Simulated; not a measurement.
# RuRb2Cl6, a composed functional +U: a self-consistent calculation at fixed positions

Program: an electronic-structure code (development build), plane waves with its own PAW datasets. The cell is a known structure type with other elements put in, at an estimated volume. It was generated, and needn't be a real material.

## Input

Lengths are in Å, energies in eV and positions fractional. Keys for the starting density, mixing and convergence are left out.

```yaml
crystal:
  lattice:
    - [0.0, 4.93185286, 4.93185286]
    - [4.93185286, 0.0, 4.93185286]
    - [4.93185286, 4.93185286, 0.0]
  atoms:
    - { symbol: Ru, position: [0.0, 0.0, 0.0] }
    - { symbol: Rb, position: [0.25, 0.25, 0.25] }
    - { symbol: Rb, position: [0.75, 0.75, 0.75] }
    - { symbol: Cl, position: [0.755, 0.245, 0.245] }
    - { symbol: Cl, position: [0.245, 0.755, 0.245] }
    - { symbol: Cl, position: [0.245, 0.755, 0.755] }
    - { symbol: Cl, position: [0.755, 0.245, 0.755] }
    - { symbol: Cl, position: [0.245, 0.245, 0.755] }
    - { symbol: Cl, position: [0.755, 0.755, 0.245] }
kpoints:
  mp_grid: { grid: [3, 3, 3], shift: [0.0, 0.0, 0.0] }
magnetization:
  spin_polarized: false
scf:
  occupations: { method: tetrahedron }
  lower_state_search: "off"
hamiltonian:
  pseudopotentials: { kind: paw }
  xc: { exchange: { rpw86: 0.47, b88: 0.53 }, correlation: pbe }
  hubbard:
    projectors: all-electron-ortho-atomic
    sites: [{ species: Ru, l: d, u_eff: 3.67 }]
basis:
  ecutwfc: 420
```

## Result

- Free energy: -19030.0937 eV per cell, -2114.4549 eV per atom (its zero depends on the PAW datasets)
- Valence electrons: 76
- k-points at the start of the run: 4
- Spin: not polarised

Electrons near each atom are the smooth valence density's integral over a sphere (radii in Å: Ru 1.40, Rb 1.40, Cl 1.28). The spheres may overlap, only waves up to 11 Å⁻¹ are summed, and the values aren't ionic charges.

| Atom | Electrons |
|---|---|
| Ru 1 | 14.94 |
| Rb 2 | 7.44 |
| Rb 3 | 7.44 |
| Cl 4 | 6.17 |
| Cl 5 | 6.17 |
| Cl 6 | 6.17 |
| Cl 7 | 6.17 |
| Cl 8 | 6.17 |
| Cl 9 | 6.17 |

Eigenvalues of the Hubbard occupation matrices (for one spin):

- Ru 1 4d: 0.44 0.44 0.84 0.84 0.84

Long-wave Fourier components of the smooth valence density, as its integral over the cell times exp(-iG·r), in electrons:

| h k l | d, Å | Re | Im |
|---|---|---|---|
| 0 0 1 | 5.695 | 14.6 | 0.00 |
| 0 1 0 | 5.695 | 14.6 | 0.00 |
| 1 0 0 | 5.695 | 14.6 | 0.00 |
| 1 1 1 | 5.695 | 14.6 | 0.00 |
| 0 1 1 | 4.932 | 10.9 | 0.00 |
| 1 0 1 | 4.932 | 10.9 | 0.00 |
| 1 1 0 | 4.932 | 10.9 | 0.00 |
| 0 1 -1 | 3.487 | 12.1 | 0.00 |
| 1 0 -1 | 3.487 | 12.1 | 0.00 |
| 1 1 2 | 3.487 | 12.1 | 0.00 |
| 1 2 1 | 3.487 | 12.1 | 0.00 |
| 1 -1 0 | 3.487 | 12.1 | 0.00 |
| 2 1 1 | 3.487 | 12.1 | 0.00 |
| 0 1 2 | 2.974 | 9.24 | 0.00 |

A later search on this cell and these settings reached a state 18 meV per atom lower, so the state above isn't the ground state.
